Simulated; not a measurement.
# Cu4C4O12, PBE +U: a self-consistent calculation at fixed positions

Program: an electronic-structure code (development build), plane waves with its own PAW datasets. The cell is a known structure type with other elements put in, at an estimated volume. It was generated, and needn't be a real material.

## Input

Lengths are in Å, energies in eV and positions fractional. Keys for the starting density, mixing and convergence are left out.

```yaml
crystal:
  lattice:
    - [2.19755747, 3.80628974, 0.0]
    - [6.5926744, -3.80628974, 0.0]
    - [-2.19755846, 1.26876325, 4.26241841]
  atoms:
    - { symbol: Cu, position: [0.0, 0.0, 0.0], spin: 1.0 }
    - { symbol: Cu, position: [0.5, 0.5, 0.0], spin: 1.0 }
    - { symbol: Cu, position: [0.0, 0.5, 0.5], spin: 1.0 }
    - { symbol: Cu, position: [0.5, 0.0, 0.5], spin: 1.0 }
    - { symbol: C, position: [0.0, 0.25, 0.75] }
    - { symbol: C, position: [0.5, 0.75, 0.75] }
    - { symbol: C, position: [0.0, 0.75, 0.25] }
    - { symbol: C, position: [0.5, 0.25, 0.25] }
    - { symbol: O, position: [0.1446, 0.3946, 0.75] }
    - { symbol: O, position: [0.6446, 0.8946, 0.75] }
    - { symbol: O, position: [0.1446, 0.1054, 0.75] }
    - { symbol: O, position: [0.6446, 0.6054, 0.75] }
    - { symbol: O, position: [0.2108, 0.75, 0.75] }
    - { symbol: O, position: [0.7108, 0.25, 0.75] }
    - { symbol: O, position: [0.3554, 0.1054, 0.25] }
    - { symbol: O, position: [0.8554, 0.6054, 0.25] }
    - { symbol: O, position: [0.3554, 0.3946, 0.25] }
    - { symbol: O, position: [0.8554, 0.8946, 0.25] }
    - { symbol: O, position: [0.2892, 0.75, 0.25] }
    - { symbol: O, position: [0.7892, 0.25, 0.25] }
kpoints:
  mp_grid: { grid: [4, 3, 4], shift: [0.5, 0.0, 0.0] }
magnetization:
  spin_polarized: true
scf:
  occupations: { method: fermi_dirac, width: 0.0581 }
hamiltonian:
  pseudopotentials: { kind: paw }
  xc: pbe
  hubbard:
    projectors: all-electron-ortho-atomic
    sites: [{ species: Cu, l: d, u: 3.38, j: 0.44 }]
basis:
  ecutwfc: 420
```

## Result

- Free energy: -34293.2983 eV per cell, -1714.6649 eV per atom (its zero depends on the PAW datasets)
- Energy extrapolated to zero smearing: -34293.2838 eV per cell
- Valence electrons: 164
- k-points at the start of the run: 24 (the crystal's symmetry wasn't imposed)
- Spin: collinear
- Total spin moment of the cell: about 4.0 μB

Electrons near each atom are the smooth valence density's integral over a sphere (radii in Å: Cu 1.40, C 1.06, O 0.95). The spheres may overlap, only waves up to 11 Å⁻¹ are summed, and the values aren't ionic charges. The spin moments are the program's own, from other spheres that don't overlap.

| Atom | Electrons | Spin moment, μB |
|---|---|---|
| Cu 1 | 20.11 | 0.65 |
| Cu 2 | 20.11 | 0.65 |
| Cu 3 | 20.11 | 0.65 |
| Cu 4 | 20.11 | 0.65 |
| C 5 | 6.20 | 0.00 |
| C 6 | 6.20 | 0.00 |
| C 7 | 6.20 | 0.00 |
| C 8 | 6.20 | 0.00 |
| O 9 | 6.10 | 0.07 |
| O 10 | 6.10 | 0.07 |
| O 11 | 6.09 | 0.08 |
| O 12 | 6.09 | 0.08 |
| O 13 | 6.09 | 0.08 |
| O 14 | 6.09 | 0.08 |
| O 15 | 6.10 | 0.07 |
| O 16 | 6.10 | 0.07 |
| O 17 | 6.09 | 0.08 |
| O 18 | 6.09 | 0.08 |
| O 19 | 6.09 | 0.08 |
| O 20 | 6.09 | 0.08 |

Long-wave Fourier components of the smooth valence density, as the integral over the cell of the density times exp(-iG·r), in electrons:

| h k l | d, Å | Re | Im |
|---|---|---|---|
| 0 2 -1 | 3.648 | 0.02 | 0.00 |
| 1 1 0 | 3.648 | -0.03 | 0.00 |
| 1 -1 1 | 3.271 | 41.6 | 0.00 |
| 0 2 0 | 3.271 | 41.6 | 0.00 |
| 1 1 -1 | 3.271 | 41.6 | 0.00 |
| 1 -1 -1 | 2.448 | 66.4 | 0.00 |
| 0 2 -2 | 2.448 | 66.2 | 0.00 |
| 1 1 1 | 2.448 | 66.2 | 0.00 |
| 1 -3 1 | 2.198 | 35.4 | 0.00 |
| 2 0 0 | 2.198 | 35.4 | 0.00 |
| 1 3 -1 | 2.198 | 35.2 | 0.00 |
| 0 0 2 | 2.131 | 2.93 | 0.00 |
| 1 1 -2 | 2.123 | -0.06 | 0.00 |
| 0 2 1 | 2.123 | 0.06 | 0.00 |

This state isn't known to be the ground state.
